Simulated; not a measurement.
# DyBrBi2O4, PBE: a self-consistent calculation at fixed positions

Program: an electronic-structure code (development build), plane waves with its own PAW datasets. The cell is disordered. It was generated, and needn't be a real material.

## Input

Lengths are in Å, energies in eV and positions fractional. Keys for the starting density, mixing and convergence are left out.

```yaml
crystal:
  lattice:
    - [5.16082, -0.333508, 0.629531]
    - [-0.465539, 6.758715, -0.500198]
    - [-0.382085, -0.789752, 4.375547]
  atoms:
    - { symbol: Dy, position: [0.873631, 0.744951, 0.444216] }
    - { symbol: Br, position: [0.914053, 0.278762, 0.413773] }
    - { symbol: Bi, position: [0.382434, 0.099259, 0.388749] }
    - { symbol: Bi, position: [0.348769, 0.687842, 0.901343] }
    - { symbol: O, position: [0.623771, 0.402191, 0.017084] }
    - { symbol: O, position: [0.246968, 0.360826, 0.080924] }
    - { symbol: O, position: [0.0922, 0.076476, 0.917142] }
    - { symbol: O, position: [0.74225, 0.970607, 0.033912] }
kpoints:
  mp_grid: { grid: [4, 3, 4], shift: [0.0, 0.0, 0.0] }
magnetization:
  spin_polarized: false
scf:
  occupations: { method: tetrahedron }
  lower_state_search: "off"
hamiltonian:
  pseudopotentials: { kind: paw }
  xc: pbe
basis:
  ecutwfc: 420
```

## Result

- Free energy: -40437.5463 eV per cell, -5054.6933 eV per atom (its zero depends on the PAW datasets)
- Valence electrons: 81
- k-points at the start of the run: 26
- Spin: not polarised

Electrons near each atom are the smooth valence density's integral over a sphere (radii in Å: Dy 1.40, Br 1.40, Bi 1.40, O 0.95). The spheres may overlap, only waves up to 11 Å⁻¹ are summed, and the values aren't ionic charges.

| Atom | Electrons |
|---|---|
| Dy 1 | 17.75 |
| Br 2 | 6.08 |
| Bi 3 | 12.60 |
| Bi 4 | 12.72 |
| O 5 | 5.32 |
| O 6 | 5.33 |
| O 7 | 5.36 |
| O 8 | 5.42 |

Long-wave Fourier components of the smooth valence density, as the integral over the cell of the density times exp(-iG·r), in electrons:

| h k l | d, Å | Re | Im |
|---|---|---|---|
| 0 1 0 | 6.531 | 6.15 | 7.09 |
| 1 0 0 | 5.158 | 1.16 | -1.93 |
| 1 -1 0 | 4.340 | 10.5 | -6.22 |
| 0 0 1 | 4.329 | 1.52 | -9.79 |
| 0 1 -1 | 4.085 | 0.59 | -1.93 |
| 1 1 0 | 3.808 | -6.95 | 5.55 |
| 1 -1 1 | 3.361 | -10.5 | 18.7 |
| 1 0 1 | 3.335 | -5.86 | -11.3 |
| 1 0 -1 | 3.297 | -15.5 | -8.90 |
| 0 1 1 | 3.267 | -10.7 | -9.24 |
| 0 2 0 | 3.266 | -12.1 | -6.87 |
| 1 1 -1 | 3.065 | 16.4 | -18.8 |
| 0 2 -1 | 2.970 | 11.3 | 5.96 |
| 1 -2 0 | 2.943 | 2.70 | -5.93 |

This state isn't known to be the ground state. Spin polarisation was switched off, and a magnetic state may lie much lower.
